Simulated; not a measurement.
# Br8Nb2Ge2, a composed functional: a self-consistent calculation at fixed positions

Program: an electronic-structure code (development build), plane waves with its own PAW datasets. The cell is a known structure type with other elements put in, at an estimated volume. It was generated, and needn't be a real material.

## Input

Lengths are in Å, energies in eV and positions fractional. Keys for the starting density, mixing and convergence are left out.

```yaml
crystal:
  lattice:
    - [0.0, 5.116692, 0.0]
    - [8.541088, -2.558346, 0.0]
    - [2.743227, 0.0, -8.493201]
  atoms:
    - { symbol: Br, position: [0.11344, 0.27468, 0.4853] }
    - { symbol: Br, position: [0.83876, 0.72532, 0.5147] }
    - { symbol: Br, position: [0.25313, 0.51886, 0.8539] }
    - { symbol: Br, position: [0.73427, 0.48114, 0.1461] }
    - { symbol: Nb, position: [0.10317, 0.20634, 0.76946] }
    - { symbol: Nb, position: [0.89683, 0.79366, 0.23054] }
    - { symbol: Br, position: [0.37116, 0.72492, 0.201] }
    - { symbol: Br, position: [0.64624, 0.27508, 0.799] }
    - { symbol: Br, position: [0.08013, 0.10966, 0.1391] }
    - { symbol: Br, position: [0.97047, 0.89034, 0.8609] }
    - { symbol: Ge, position: [0.20479, 0.39422, 0.18645] }
    - { symbol: Ge, position: [0.81057, 0.60578, 0.81355] }
kpoints:
  mp_grid: { grid: [4, 3, 2], shift: [0.5, 0.0, 0.0] }
magnetization:
  spin_polarized: false
scf:
  occupations: { method: fermi_dirac }
  lower_state_search: "off"
hamiltonian:
  pseudopotentials: { kind: paw }
  xc:
    exchange: { pbe: { weight: 1.0, kappa: 0.681, mu: 0.2247 } }
    correlation: { pbe: { weight: 1.0, beta: 0.0846 } }
basis:
  ecutwfc: 420
```

## Result

- Free energy: -39914.9681 eV per cell, -3326.2473 eV per atom (its zero depends on the PAW datasets)
- Energy extrapolated to zero smearing: -39914.7327 eV per cell
- Valence electrons: 110
- k-points at the start of the run: 12
- Spin: not polarised

Electrons near each atom are the smooth valence density's integral over a sphere (radii in Å: Br 1.40, Nb 1.40, Ge 1.40). The spheres may overlap, only waves up to 11 Å⁻¹ are summed, and the values aren't ionic charges.

| Atom | Electrons |
|---|---|
| Br 1 | 6.21 |
| Br 2 | 6.21 |
| Br 3 | 6.13 |
| Br 4 | 6.13 |
| Nb 5 | 11.28 |
| Nb 6 | 11.28 |
| Br 7 | 6.14 |
| Br 8 | 6.14 |
| Br 9 | 6.15 |
| Br 10 | 6.15 |
| Ge 11 | 12.67 |
| Ge 12 | 12.67 |

Long-wave Fourier components of the smooth valence density, as its integral over the cell times exp(-iG·r), in electrons:

| h k l | d, Å | Re | Im |
|---|---|---|---|
| 0 0 1 | 8.493 | 19.9 | 0.00 |
| 0 1 0 | 8.128 | -20.7 | 0.00 |
| 0 1 1 | 7.054 | 3.20 | 0.00 |
| 0 1 -1 | 5.136 | -15.0 | 0.00 |
| 1 0 0 | 4.881 | 31.8 | -0.53 |
| 1 -1 0 | 4.881 | 31.8 | -0.53 |
| 1 0 1 | 4.411 | -9.01 | 0.07 |
| 1 -1 -1 | 4.411 | -9.01 | 0.07 |
| 0 1 2 | 4.353 | 2.81 | 0.00 |
| 0 0 2 | 4.247 | -35.5 | 0.00 |
| 0 2 1 | 4.203 | 34.2 | 0.00 |
| 1 0 -1 | 4.072 | 13.0 | -3.50 |
| 1 -1 1 | 4.072 | 13.0 | -3.50 |
| 0 2 0 | 4.064 | -16.1 | 0.00 |

This state isn't known to be the ground state.
